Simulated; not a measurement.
# Y3I3Os3, PBE: a self-consistent calculation at fixed positions

Program: an electronic-structure code (development build), plane waves with its own PAW datasets. The cell is a known structure type with other elements put in, then strained and with its atoms displaced. It was generated, and needn't be a real material.

## Input

Lengths are in Å, energies in eV and positions fractional. Keys for the starting density, mixing and convergence are left out.

```yaml
crystal:
  lattice:
    - [4.085177, 7.115553, 0.011682]
    - [-4.118787, 7.134958, 0.008234]
    - [0.001862, 0.006211, 4.433879]
  atoms:
    - { symbol: "Y", position: [0.60054, 0.408844, 0.505252] }
    - { symbol: "Y", position: [0.434909, 0.991231, 0.552857] }
    - { symbol: "Y", position: [0.99994, 0.601165, 0.512367] }
    - { symbol: I, position: [0.325361, 0.335485, 0.005885] }
    - { symbol: I, position: [0.673292, 0.671563, 0.018209] }
    - { symbol: I, position: [0.980463, 0.997085, 0.445917] }
    - { symbol: Os, position: [0.266279, 0.746382, 0.009139] }
    - { symbol: Os, position: [0.748554, 0.025025, 0.989784] }
    - { symbol: Os, position: [0.980945, 0.263586, 0.001318] }
kpoints:
  mp_grid: { grid: [3, 3, 4], shift: [0.0, 0.0, 0.5] }
magnetization:
  spin_polarized: false
scf:
  occupations: { method: fermi_dirac, width: 0.0366 }
  lower_state_search: "off"
hamiltonian:
  pseudopotentials: { kind: paw }
  xc: pbe
basis:
  ecutwfc: 420
```

## Result

- Free energy: -68230.5387 eV per cell, -7581.1710 eV per atom (its zero depends on the PAW datasets)
- Energy extrapolated to zero smearing: -68230.5023 eV per cell
- Valence electrons: 132
- k-points at the start of the run: 18
- Spin: not polarised

Electrons near each atom are the smooth valence density's integral over a sphere (radii in Å: Y 1.40, I 1.40, Os 1.40). The spheres may overlap, only waves up to 11 Å⁻¹ are summed, and the values aren't ionic charges.

| Atom | Electrons |
|---|---|
| Y 1 | 8.69 |
| Y 2 | 8.69 |
| Y 3 | 8.70 |
| I 4 | 15.03 |
| I 5 | 15.05 |
| I 6 | 15.04 |
| Os 7 | 14.36 |
| Os 8 | 14.46 |
| Os 9 | 14.36 |

Long-wave Fourier components of the smooth valence density, as its integral over the cell times exp(-iG·r), in electrons:

| h k l | d, Å | Re | Im |
|---|---|---|---|
| 1 1 0 | 7.125 | 9.02 | 1.92 |
| 0 1 0 | 7.124 | 6.94 | -0.60 |
| 1 0 0 | 7.095 | 7.14 | 5.42 |
| 0 0 1 | 4.434 | 28.7 | -3.01 |
| 1 2 0 | 4.119 | 19.4 | 11.1 |
| 2 1 0 | 4.102 | 18.2 | -4.83 |
| 1 -1 0 | 4.102 | 11.4 | 13.6 |
| 1 1 1 | 3.769 | -7.25 | -8.51 |
| 0 1 1 | 3.765 | -7.38 | -3.18 |
| 1 0 1 | 3.764 | -7.28 | -6.25 |
| 0 1 -1 | 3.763 | -9.87 | -1.62 |
| 1 1 -1 | 3.760 | -6.49 | 2.58 |
| 1 0 -1 | 3.756 | -8.63 | 3.21 |
| 2 2 0 | 3.563 | 3.14 | 2.51 |

This state isn't known to be the ground state.
